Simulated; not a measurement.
# PdTm, PBE: a self-consistent calculation at fixed positions

Program: an electronic-structure code (development build), plane waves with its own PAW datasets. The cell matches entry 1523877 of the Crystallography Open Database, at 1.000 times its volume per atom.

## Input

Lengths are in Å, energies in eV and positions fractional. Keys for the starting density, mixing and convergence are left out.

```yaml
crystal:
  lattice:
    - [3.436485, 0.0, 0.0]
    - [0.0, 3.436485, 0.0]
    - [0.0, 0.0, 3.436485]
  atoms:
    - { symbol: Pd, position: [0.0, 0.0, 0.0] }
    - { symbol: Tm, position: [0.5, 0.5, 0.5] }
kpoints:
  mp_grid: { grid: [5, 5, 5], shift: [0.5, 0.5, 0.5] }
magnetization:
  spin_polarized: false
scf:
  occupations: { method: fermi_dirac }
  lower_state_search: "off"
hamiltonian:
  pseudopotentials: { kind: paw }
  xc: pbe
basis:
  ecutwfc: 420
```

## Result

- Free energy: -19885.7379 eV per cell, -9942.8690 eV per atom (its zero depends on the PAW datasets)
- Energy extrapolated to zero smearing: -19885.5329 eV per cell
- Valence electrons: 41
- k-points at the start of the run: 10
- Spin: not polarised

Electrons near each atom are the smooth valence density's integral over a sphere (radii in Å: Pd 1.40, Tm 1.40). The spheres may overlap, only waves up to 11 Å⁻¹ are summed, and the values aren't ionic charges.

| Atom | Electrons |
|---|---|
| Pd 1 | 17.31 |
| Tm 2 | 20.98 |

Long-wave Fourier components of the smooth valence density, as its integral over the cell times exp(-iG·r), in electrons:

| h k l | d, Å | Re | Im |
|---|---|---|---|
| 0 0 1 | 3.437 | -4.06 | 0.00 |
| 0 1 0 | 3.437 | -4.06 | 0.00 |
| 1 0 0 | 3.437 | -4.06 | 0.00 |
| 0 1 1 | 2.430 | 23.3 | 0.00 |
| 0 1 -1 | 2.430 | 23.3 | 0.00 |
| 1 0 1 | 2.430 | 23.3 | 0.00 |
| 1 0 -1 | 2.430 | 23.3 | 0.00 |
| 1 1 0 | 2.430 | 23.3 | 0.00 |
| 1 -1 0 | 2.430 | 23.3 | 0.00 |
| 1 1 1 | 1.984 | -4.33 | 0.00 |
| 1 1 -1 | 1.984 | -4.33 | 0.00 |
| 1 -1 1 | 1.984 | -4.33 | 0.00 |
| 1 -1 -1 | 1.984 | -4.33 | 0.00 |
| 0 0 2 | 1.718 | 15.5 | 0.00 |

This state isn't known to be the ground state.
